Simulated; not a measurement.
# F4Ni2La2Co2O3Se2, PBE: a self-consistent calculation at fixed positions

Program: an electronic-structure code (development build), plane waves with its own PAW datasets. The cell is a stack of two films. It was generated, and needn't be a real material.

## Input

Lengths are in Å, energies in eV and positions fractional. Keys for the starting density, mixing and convergence are left out.

```yaml
crystal:
  lattice:
    - [4.185885, -0.048797, -0.067939]
    - [0.040023, -3.55427, -0.006201]
    - [-0.235979, 0.026258, 14.852893]
  atoms:
    - { symbol: F, position: [0.635983, 0.115548, 0.253687], spin: 0.0 }
    - { symbol: F, position: [0.542238, 0.610821, 0.117285], spin: 0.0 }
    - { symbol: F, position: [0.033263, 0.125284, 0.079844], spin: 0.0 }
    - { symbol: F, position: [0.139235, 0.59832, 0.224023], spin: 0.0 }
    - { symbol: Ni, position: [0.319677, 0.116832, 0.167051], spin: 2.0 }
    - { symbol: Ni, position: [0.814408, 0.593414, 0.029493], spin: 2.0 }
    - { symbol: La, position: [0.496378, 0.137747, 0.449599], spin: 0.0 }
    - { symbol: La, position: [0.490484, 0.149981, 0.919633], spin: 0.0 }
    - { symbol: Co, position: [0.483284, 0.658259, 0.68644], spin: 3.0 }
    - { symbol: Co, position: [0.985414, 0.149278, 0.684641], spin: 3.0 }
    - { symbol: O, position: [0.488579, 0.64284, 0.365122], spin: 0.0 }
    - { symbol: O, position: [0.998358, 0.163353, 0.363384], spin: 0.0 }
    - { symbol: O, position: [0.493762, 0.151261, 0.68527], spin: 0.0 }
    - { symbol: Se, position: [0.987271, 0.628722, 0.563666], spin: 0.0 }
    - { symbol: Se, position: [0.994383, 0.649002, 0.81], spin: 0.0 }
kpoints:
  mp_grid: { grid: [4, 5, 2], shift: [0.0, 0.5, 0.5] }
magnetization:
  spin_polarized: true
scf:
  occupations: { method: fermi_dirac }
hamiltonian:
  pseudopotentials: { kind: paw }
  xc: pbe
basis:
  ecutwfc: 420
```

## Result

- Free energy: -50301.3710 eV per cell, -3353.4247 eV per atom (its zero depends on the PAW datasets)
- Energy extrapolated to zero smearing: -50301.2028 eV per cell
- Valence electrons: 170
- k-points at the start of the run: 20
- Spin: collinear
- Total spin moment of the cell: about -1.0 μB

Electrons near each atom are the smooth valence density's integral over a sphere (radii in Å: F 0.96, Ni 1.38, La 1.40, Co 1.39, O 0.95, Se 1.40). The spheres may overlap, only waves up to 11 Å⁻¹ are summed, and the values aren't ionic charges. The spin moments are the program's own, from other spheres that don't overlap.

| Atom | Electrons | Spin moment, μB |
|---|---|---|
| F 1 | 6.62 | -0.10 |
| F 2 | 6.74 | 0.06 |
| F 3 | 6.79 | 0.02 |
| F 4 | 6.60 | 0.13 |
| Ni 5 | 18.07 | 1.13 |
| Ni 6 | 18.00 | 0.00 |
| La 7 | 8.49 | -0.01 |
| La 8 | 8.31 | 0.01 |
| Co 9 | 17.33 | -1.65 |
| Co 10 | 16.68 | 1.30 |
| O 11 | 5.53 | -0.53 |
| O 12 | 5.30 | -1.05 |
| O 13 | 5.77 | -0.17 |
| Se 14 | 15.10 | -0.08 |
| Se 15 | 15.12 | -0.02 |

Long-wave Fourier components of the smooth valence density, as its integral over the cell times exp(-iG·r), in electrons:

| h k l | d, Å | Re | Im |
|---|---|---|---|
| 0 0 1 | 14.847 | 5.57 | 9.24 |
| 0 0 2 | 7.423 | -17.7 | -38.4 |
| 0 0 3 | 4.949 | 12.9 | -17.5 |
| 1 0 0 | 4.184 | 7.76 | 1.11 |
| 1 0 -1 | 4.061 | 9.01 | -11.1 |
| 1 0 1 | 3.993 | -9.53 | 22.4 |
| 0 0 4 | 3.712 | -5.25 | 14.8 |
| 1 0 -2 | 3.696 | 13.8 | 21.5 |
| 1 0 2 | 3.596 | 0.29 | 16.8 |
| 0 1 0 | 3.554 | -8.49 | 4.10 |
| 0 1 -1 | 3.458 | 11.5 | 11.7 |
| 0 1 1 | 3.454 | -19.2 | -11.0 |
| 1 0 -3 | 3.247 | -9.49 | 21.3 |
| 0 1 -2 | 3.209 | -11.7 | 7.50 |

This state isn't known to be the ground state.
